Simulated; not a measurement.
# Re2Ga2Si3O4BrBi2, r2SCAN +U: a self-consistent calculation at fixed positions

Program: an electronic-structure code (development build), plane waves with its own PAW datasets. The cell is a stack of two films. It was generated, and needn't be a real material.

## Input

Lengths are in Å, energies in eV and positions fractional. Keys for the starting density, mixing and convergence are left out.

```yaml
crystal:
  lattice:
    - [3.572891, 0.010506, -0.001802]
    - [0.025207, 8.546038, 0.01269]
    - [-0.003902, 0.011454, 7.756715]
  atoms:
    - { symbol: Re, position: [0.963935, 0.709297, 0.091019] }
    - { symbol: Re, position: [0.459644, 0.243776, 0.271792] }
    - { symbol: Ga, position: [0.443463, 0.892664, 0.272405] }
    - { symbol: Ga, position: [0.960573, 0.058556, 0.092678] }
    - { symbol: Si, position: [0.96197, 0.39128, 0.083853] }
    - { symbol: Si, position: [0.462692, 0.56155, 0.272919] }
    - { symbol: O, position: [0.362471, 0.591442, 0.562228] }
    - { symbol: O, position: [0.859384, 0.59142, 0.853622] }
    - { symbol: O, position: [0.352635, 0.915371, 0.574391] }
    - { symbol: O, position: [0.869114, 0.916679, 0.85998] }
    - { symbol: Si, position: [0.363329, 0.759935, 0.855181] }
    - { symbol: Br, position: [0.359453, 0.255122, 0.856436] }
    - { symbol: Bi, position: [0.867876, 0.460664, 0.57101] }
    - { symbol: Bi, position: [0.861732, 0.031874, 0.573221] }
kpoints:
  mp_grid: { grid: [5, 2, 3], shift: [0.0, 0.0, 0.5] }
magnetization:
  spin_polarized: false
scf:
  occupations: { method: fermi_dirac, width: 0.0314 }
  lower_state_search: "off"
hamiltonian:
  pseudopotentials: { kind: paw }
  xc: r2scan
  hubbard:
    projectors: all-electron-ortho-atomic
    sites: [{ species: Re, l: d, u_eff: 2.41 }]
basis:
  ecutwfc: 500
```

## Result

- Free energy: -61132.4823 eV per cell, -4366.6059 eV per atom (its zero depends on the PAW datasets)
- Energy extrapolated to zero smearing: -61132.4725 eV per cell
- Valence electrons: 129
- k-points at the start of the run: 16
- Spin: not polarised

Electrons near each atom are the smooth valence density's integral over a sphere (radii in Å: Re 1.40, Ga 1.40, Si 1.40, O 0.95, Br 1.40, Bi 1.40). The spheres may overlap, only waves up to 11 Å⁻¹ are summed, and the values aren't ionic charges.

| Atom | Electrons |
|---|---|
| Re 1 | 13.70 |
| Re 2 | 13.46 |
| Ga 3 | 12.01 |
| Ga 4 | 11.97 |
| Si 5 | 3.22 |
| Si 6 | 3.31 |
| O 7 | 5.69 |
| O 8 | 5.60 |
| O 9 | 5.75 |
| O 10 | 5.58 |
| Si 11 | 3.10 |
| Br 12 | 6.14 |
| Bi 13 | 12.82 |
| Bi 14 | 12.92 |

Eigenvalues of the Hubbard occupation matrices (for one spin):

- Re 1 5d: 0.41 0.50 0.65 0.72 0.76
- Re 2 5d: 0.49 0.55 0.65 0.70 0.77

Long-wave Fourier components of the smooth valence density, as its integral over the cell times exp(-iG·r), in electrons:

| h k l | d, Å | Re | Im |
|---|---|---|---|
| 0 1 0 | 8.546 | 12.7 | 5.11 |
| 0 0 1 | 7.757 | -1.13 | -11.7 |
| 0 1 1 | 5.752 | 0.32 | -2.09 |
| 0 1 -1 | 5.735 | 7.03 | 16.6 |
| 0 2 0 | 4.273 | 13.2 | -1.50 |
| 0 0 2 | 3.878 | 2.39 | -22.0 |
| 0 2 1 | 3.747 | -18.3 | 6.00 |
| 0 2 -1 | 3.738 | -21.6 | -25.3 |
| 1 0 0 | 3.573 | 9.36 | 8.14 |
| 0 1 2 | 3.536 | -1.48 | 1.08 |
| 0 1 -2 | 3.528 | -7.66 | 8.86 |
| 1 1 0 | 3.303 | 0.04 | 5.13 |
| 1 -1 0 | 3.289 | -1.08 | -7.02 |
| 1 0 -1 | 3.246 | 24.3 | -11.1 |

This state isn't known to be the ground state.
